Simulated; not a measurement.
# BeSb, HSE06: a self-consistent calculation at fixed positions

Program: an electronic-structure code (development build), plane waves with its own PAW datasets. The cell is a known structure type with other elements put in, at an estimated volume. It was generated, and needn't be a real material.

## Input

Lengths are in Å, energies in eV and positions fractional. Keys for the starting density, mixing and convergence are left out.

```yaml
crystal:
  lattice:
    - [0.0, 2.693988, 2.693988]
    - [2.693988, 0.0, 2.693988]
    - [2.693988, 2.693988, 0.0]
  atoms:
    - { symbol: Be, position: [0.0, 0.0, 0.0] }
    - { symbol: Sb, position: [0.5, 0.5, 0.5] }
kpoints:
  mp_grid: { grid: [4, 4, 4], shift: [0, 0, 0] }
magnetization:
  spin_polarized: false
scf:
  occupations: { method: fermi_dirac, width: 0.0406 }
hamiltonian:
  pseudopotentials: { kind: paw }
  xc: hse06
basis:
  ecutwfc: 420
```

## Result

The hybrid ran on the mesh above. Its free energy and density were then corrected to a 6×6×6 mesh, by adding the change that a PBE run showed between the two meshes.

- Free energy: -6580.7388 eV per cell, -3290.3694 eV per atom (its zero depends on the PAW datasets)
- Valence electrons: 17
- k-points at the start of the run: 8
- Spin: not polarised

Electrons near each atom are the smooth valence density's integral over a sphere (radii in Å: Be 1.31, Sb 1.40). The spheres may overlap, only waves up to 11 Å⁻¹ are summed, and the values aren't ionic charges.

| Atom | Electrons |
|---|---|
| Be 1 | 1.61 |
| Sb 2 | 13.08 |

Long-wave Fourier components of the smooth valence density, as its integral over the cell times exp(-iG·r), in electrons:

| h k l | d, Å | Re | Im |
|---|---|---|---|
| 0 1 0 | 3.111 | -8.57 | 0.00 |
| 1 0 0 | 3.111 | -8.57 | 0.00 |
| 1 1 1 | 3.111 | -8.57 | 0.00 |
| 0 0 1 | 3.111 | -8.57 | 0.00 |
| 0 1 1 | 2.694 | 8.33 | 0.00 |
| 1 0 1 | 2.694 | 8.33 | 0.00 |
| 1 1 0 | 2.694 | 8.33 | 0.00 |
| 1 -1 0 | 1.905 | 5.47 | 0.00 |
| 1 2 1 | 1.905 | 5.47 | 0.00 |
| 2 1 1 | 1.905 | 5.47 | 0.00 |
| 0 1 -1 | 1.905 | 5.47 | 0.00 |
| 1 0 -1 | 1.905 | 5.47 | 0.00 |
| 1 1 2 | 1.905 | 5.47 | 0.00 |
| 1 -1 1 | 1.625 | -4.52 | 0.00 |

This state isn't known to be the ground state.
